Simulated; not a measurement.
# CeN2In, r2SCAN: a self-consistent calculation at fixed positions

Program: an electronic-structure code (development build), plane waves with its own PAW datasets. The cell is a known structure type with other elements put in, then strained and with its atoms displaced. It was generated, and needn't be a real material.

## Input

Lengths are in Å, energies in eV and positions fractional. Keys for the starting density, mixing and convergence are left out.

```yaml
crystal:
  lattice:
    - [-0.071989, 3.186413, 3.177107]
    - [3.159849, -0.042859, 3.147977]
    - [3.160755, 3.15819, -0.043766]
  atoms:
    - { symbol: Ce, position: [0.010274, 0.948205, 0.051396] }
    - { symbol: "N", position: [0.260399, 0.220699, 0.238522] }
    - { symbol: "N", position: [0.751775, 0.693705, 0.767585] }
    - { symbol: In, position: [0.510668, 0.546943, 0.475778] }
kpoints:
  mp_grid: { grid: [5, 5, 5], shift: [0.0, 0.0, 0.5] }
magnetization:
  spin_polarized: false
scf:
  occupations: { method: fermi_dirac }
  lower_state_search: standard
hamiltonian:
  pseudopotentials: { kind: paw }
  xc: r2scan
basis:
  ecutwfc: 500
```

## Result

- Free energy: -12971.0745 eV per cell, -3242.7686 eV per atom (its zero depends on the PAW datasets)
- Energy extrapolated to zero smearing: -12971.0103 eV per cell
- Valence electrons: 35
- k-points at the start of the run: 63
- Spin: not polarised

Electrons near each atom are the smooth valence density's integral over a sphere (radii in Å: Ce 1.40, N 1.02, In 1.40). The spheres may overlap, only waves up to 11 Å⁻¹ are summed, and the values aren't ionic charges.

| Atom | Electrons |
|---|---|
| Ce 1 | 9.26 |
| N 2 | 4.59 |
| N 3 | 4.59 |
| In 4 | 11.40 |

Long-wave Fourier components of the smooth valence density, as its integral over the cell times exp(-iG·r), in electrons:

| h k l | d, Å | Re | Im |
|---|---|---|---|
| 1 0 0 | 3.735 | -2.88 | 0.20 |
| 0 0 1 | 3.691 | -2.18 | -3.32 |
| 0 1 0 | 3.689 | -3.29 | 4.32 |
| 1 1 1 | 3.624 | -2.38 | 1.42 |
| 0 1 1 | 3.195 | 5.79 | -2.93 |
| 1 0 1 | 3.193 | 5.24 | -0.83 |
| 1 1 0 | 3.184 | 5.15 | -3.15 |
| 1 -1 0 | 2.284 | 12.6 | -1.14 |
| 1 0 -1 | 2.282 | 12.9 | -0.71 |
| 0 1 -1 | 2.260 | 11.6 | 0.35 |
| 2 1 1 | 2.249 | 12.5 | -0.97 |
| 1 1 2 | 2.234 | 12.4 | -0.24 |
| 1 2 1 | 2.230 | 11.3 | 0.12 |
| 1 -1 -1 | 1.949 | -3.14 | -0.46 |

This state isn't known to be the ground state.
